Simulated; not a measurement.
# Br2F8Rb2O, PBE: a self-consistent calculation at fixed positions

Program: an electronic-structure code (development build), plane waves with its own PAW datasets. The cell is a crystal's, with a point defect. It was generated, and needn't be a real material.

## Input

Lengths are in Å, energies in eV and positions fractional. Keys for the starting density, mixing and convergence are left out.

```yaml
crystal:
  lattice:
    - [0.003265, 6.596444, -0.019644]
    - [6.630898, 0.003265, -0.023205]
    - [3.338071, 3.317623, -5.896482]
  atoms:
    - { symbol: Br, position: [0.502594, 0.004282, 0.009832] }
    - { symbol: Br, position: [0.034176, 0.503239, 0.00028] }
    - { symbol: F, position: [0.770456, 0.269405, 0.765881] }
    - { symbol: F, position: [0.288182, 0.467747, 0.743898] }
    - { symbol: F, position: [0.461072, 0.950074, 0.771943] }
    - { symbol: F, position: [0.968387, 0.763752, 0.77141] }
    - { symbol: F, position: [0.727337, 0.524972, 0.234096] }
    - { symbol: F, position: [0.235599, 0.730667, 0.243563] }
    - { symbol: F, position: [0.032911, 0.246979, 0.219777] }
    - { symbol: F, position: [0.534468, 0.038461, 0.237273] }
    - { symbol: Rb, position: [0.976611, 0.992034, 0.011394] }
    - { symbol: Rb, position: [0.494264, 0.51286, 0.996916] }
    - { symbol: O, position: [0.198483, 0.825447, 0.467584] }
kpoints:
  mp_grid: { grid: [3, 3, 3], shift: [0.0, 0.5, 0.5] }
magnetization:
  spin_polarized: false
scf:
  occupations: { method: fermi_dirac }
  lower_state_search: "off"
hamiltonian:
  pseudopotentials: { kind: paw }
  xc: pbe
basis:
  ecutwfc: 420
```

## Result

- Free energy: -19123.2874 eV per cell, -1471.0221 eV per atom (its zero depends on the PAW datasets)
- Energy extrapolated to zero smearing: -19123.1872 eV per cell
- Valence electrons: 94
- k-points at the start of the run: 14
- Spin: not polarised

Electrons near each atom are the smooth valence density's integral over a sphere (radii in Å: Br 1.40, F 0.96, Rb 1.40, O 0.95). The spheres may overlap, only waves up to 11 Å⁻¹ are summed, and the values aren't ionic charges.

| Atom | Electrons |
|---|---|
| Br 1 | 6.29 |
| Br 2 | 6.51 |
| F 3 | 6.62 |
| F 4 | 6.58 |
| F 5 | 6.60 |
| F 6 | 6.59 |
| F 7 | 6.59 |
| F 8 | 6.60 |
| F 9 | 6.71 |
| F 10 | 6.62 |
| Rb 11 | 7.49 |
| Rb 12 | 7.50 |
| O 13 | 5.18 |

Long-wave Fourier components of the smooth valence density, as its integral over the cell times exp(-iG·r), in electrons:

| h k l | d, Å | Re | Im |
|---|---|---|---|
| 0 0 1 | 5.875 | 23.7 | -1.64 |
| 0 1 1 | 5.792 | -1.66 | -5.47 |
| 1 0 1 | 5.767 | -1.84 | 5.04 |
| 0 1 0 | 5.757 | 1.29 | 5.91 |
| 1 0 0 | 5.737 | 0.48 | -5.55 |
| 1 1 1 | 4.679 | -18.3 | 1.27 |
| 1 -1 0 | 4.674 | -17.7 | -1.37 |
| 1 1 2 | 3.676 | 5.79 | 3.53 |
| 1 -1 -1 | 3.659 | 6.09 | 3.05 |
| 1 -1 1 | 3.656 | 4.22 | 6.39 |
| 1 1 0 | 3.643 | 7.71 | 0.30 |
| 0 1 2 | 3.383 | -1.14 | 5.90 |
| 1 0 2 | 3.377 | 3.27 | -4.63 |
| 0 1 -1 | 3.362 | -1.09 | -2.99 |

This state isn't known to be the ground state.
